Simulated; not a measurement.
# Fe2F6, PBE +U: a self-consistent calculation at fixed positions

Program: an electronic-structure code (development build), plane waves with its own PAW datasets. The cell is a known structure type with other elements put in, at an estimated volume. It was generated, and needn't be a real material.

## Input

Lengths are in Å, energies in eV and positions fractional. Keys for the starting density, mixing and convergence are left out.

```yaml
crystal:
  lattice:
    - [3.87658094, 0.0, 0.0]
    - [0.0, 3.87658094, 0.0]
    - [0.0, 0.0, 7.75316187]
  atoms:
    - { symbol: Fe, position: [0.0, 0.0, 0.0], spin: 5.0 }
    - { symbol: Fe, position: [0.0, 0.0, 0.5], spin: -5.0 }
    - { symbol: F, position: [0.5, 0.0, 0.0] }
    - { symbol: F, position: [0.5, 0.0, 0.5] }
    - { symbol: F, position: [0.0, 0.5, 0.0] }
    - { symbol: F, position: [0.0, 0.5, 0.5] }
    - { symbol: F, position: [0.0, 0.0, 0.25] }
    - { symbol: F, position: [0.0, 0.0, 0.75] }
kpoints:
  mp_grid: { grid: [5, 5, 3], shift: [0.5, 0.5, 0.5] }
magnetization:
  spin_polarized: true
scf:
  occupations: { method: fermi_dirac }
hamiltonian:
  pseudopotentials: { kind: paw }
  xc: pbe
  hubbard:
    projectors: all-electron-ortho-atomic
    sites: [{ species: Fe, l: d, u_eff: 1.88 }]
basis:
  ecutwfc: 420
```

## Result

- Free energy: -13810.3900 eV per cell, -1726.2988 eV per atom (its zero depends on the PAW datasets)
- Energy extrapolated to zero smearing: -13810.3893 eV per cell
- Valence electrons: 74
- k-points at the start of the run: 12
- Spin: collinear
- Total spin moment of the cell: about 0.0 μB

Electrons near each atom are the smooth valence density's integral over a sphere (radii in Å: Fe 1.40, F 0.96). The spheres may overlap, only waves up to 11 Å⁻¹ are summed, and the values aren't ionic charges. The spin moments are the program's own, from other spheres that don't overlap.

| Atom | Electrons | Spin moment, μB |
|---|---|---|
| Fe 1 | 15.88 | 3.98 |
| Fe 2 | 15.88 | -3.98 |
| F 3 | 6.74 | 0.18 |
| F 4 | 6.74 | -0.18 |
| F 5 | 6.74 | 0.18 |
| F 6 | 6.74 | -0.18 |
| F 7 | 6.73 | 0.00 |
| F 8 | 6.73 | 0.00 |

Long-wave Fourier components of the smooth valence density, as its integral over the cell times exp(-iG·r), in electrons:

| h k l | d, Å | Re | Im |
|---|---|---|---|
| 0 1 0 | 3.877 | 36.9 | 0.00 |
| 1 0 0 | 3.877 | 36.9 | 0.00 |
| 0 0 2 | 3.877 | 36.9 | 0.00 |
| 1 1 0 | 2.741 | 10.6 | 0.00 |
| 1 -1 0 | 2.741 | 10.6 | 0.00 |
| 0 1 2 | 2.741 | 10.6 | 0.00 |
| 0 1 -2 | 2.741 | 10.6 | 0.00 |
| 1 0 2 | 2.741 | 10.6 | 0.00 |
| 1 0 -2 | 2.741 | 10.6 | 0.00 |
| 1 1 2 | 2.238 | -8.36 | 0.00 |
| 1 1 -2 | 2.238 | -8.36 | 0.00 |
| 1 -1 2 | 2.238 | -8.36 | 0.00 |
| 1 -1 -2 | 2.238 | -8.36 | 0.00 |
| 0 2 0 | 1.938 | 39.4 | 0.00 |

This state isn't known to be the ground state.
